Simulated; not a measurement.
# PdBa7O8, PBEsol +U: a self-consistent calculation at fixed positions

Program: an electronic-structure code (development build), plane waves with its own PAW datasets. The cell is a crystal's, with a point defect. It was generated, and needn't be a real material.

## Input

Lengths are in Å, energies in eV and positions fractional. Keys for the starting density, mixing and convergence are left out.

```yaml
crystal:
  lattice:
    - [0.0, 5.49572561, 5.49572561]
    - [5.49572561, 0.0, 5.49572561]
    - [5.49572561, 5.49572561, 0.0]
  atoms:
    - { symbol: Pd, position: [0.0, 0.0, 0.0], spin: 2.0 }
    - { symbol: Ba, position: [0.0, 0.0, 0.5] }
    - { symbol: Ba, position: [0.0, 0.5, 0.0] }
    - { symbol: Ba, position: [0.0, 0.5, 0.5] }
    - { symbol: Ba, position: [0.5, 0.0, 0.0] }
    - { symbol: Ba, position: [0.5, 0.0, 0.5] }
    - { symbol: Ba, position: [0.5, 0.5, 0.0] }
    - { symbol: Ba, position: [0.5, 0.5, 0.5] }
    - { symbol: O, position: [0.25, 0.25, 0.25] }
    - { symbol: O, position: [0.259523147, 0.259523147, 0.740476853] }
    - { symbol: O, position: [0.259523147, 0.740476853, 0.259523147] }
    - { symbol: O, position: [0.259523147, 0.740476853, 0.740476853] }
    - { symbol: O, position: [0.740476853, 0.259523147, 0.259523147] }
    - { symbol: O, position: [0.740476853, 0.259523147, 0.740476853] }
    - { symbol: O, position: [0.740476853, 0.740476853, 0.259523147] }
    - { symbol: O, position: [0.75, 0.75, 0.75] }
kpoints:
  mp_grid: { grid: [3, 3, 3], shift: [0.0, 0.0, 0.0] }
magnetization:
  spin_polarized: true
scf:
  occupations: { method: fermi_dirac }
hamiltonian:
  pseudopotentials: { kind: paw }
  xc: pbesol
  hubbard:
    projectors: all-electron-ortho-atomic
    sites: [{ species: Pd, l: d, u_eff: 4.56 }]
basis:
  ecutwfc: 420
```

## Result

- Free energy: -52444.7718 eV per cell, -3277.7982 eV per atom (its zero depends on the PAW datasets)
- Energy extrapolated to zero smearing: -52444.6564 eV per cell
- Valence electrons: 136
- k-points at the start of the run: 14 (the crystal's symmetry wasn't imposed)
- Spin: collinear
- Total spin moment of the cell: about 1.4 μB

Electrons near each atom are the smooth valence density's integral over a sphere (radii in Å: Pd 1.40, Ba 1.40, O 0.95). The spheres may overlap, only waves up to 11 Å⁻¹ are summed, and the values aren't ionic charges. The spin moments are the program's own, from other spheres that don't overlap.

| Atom | Electrons | Spin moment, μB |
|---|---|---|
| Pd 1 | 16.71 | 0.84 |
| Ba 2 | 7.41 | 0.00 |
| Ba 3 | 7.41 | 0.00 |
| Ba 4 | 7.41 | 0.00 |
| Ba 5 | 7.41 | 0.00 |
| Ba 6 | 7.41 | 0.00 |
| Ba 7 | 7.41 | 0.00 |
| Ba 8 | 7.47 | 0.02 |
| O 9 | 5.56 | 0.01 |
| O 10 | 5.51 | 0.12 |
| O 11 | 5.51 | 0.12 |
| O 12 | 5.52 | 0.07 |
| O 13 | 5.52 | 0.07 |
| O 14 | 5.51 | 0.12 |
| O 15 | 5.51 | 0.12 |
| O 16 | 5.56 | 0.01 |

Eigenvalues of the Hubbard occupation matrices (spin up; spin down):

- Pd 1 4d: 0.99 0.99 1.00 1.00 1.00; 0.23 0.94 1.00 1.00 1.00

Long-wave Fourier components of the smooth valence density, as its integral over the cell times exp(-iG·r), in electrons:

| h k l | d, Å | Re | Im |
|---|---|---|---|
| 0 1 0 | 6.346 | 6.50 | 0.00 |
| 1 0 0 | 6.346 | 6.50 | 0.00 |
| 1 1 1 | 6.346 | 6.50 | 0.00 |
| 0 0 1 | 6.346 | 6.50 | 0.00 |
| 0 1 1 | 5.496 | 8.74 | 0.00 |
| 1 0 1 | 5.496 | 8.73 | 0.00 |
| 1 1 0 | 5.496 | 8.73 | 0.00 |
| 1 -1 0 | 3.886 | 8.80 | 0.00 |
| 1 2 1 | 3.886 | 8.80 | 0.00 |
| 2 1 1 | 3.886 | 8.78 | 0.00 |
| 0 1 -1 | 3.886 | 8.78 | 0.00 |
| 1 0 -1 | 3.886 | 8.80 | 0.00 |
| 1 1 2 | 3.886 | 8.80 | 0.00 |
| 0 2 1 | 3.314 | 8.99 | 0.00 |

This state isn't known to be the ground state.
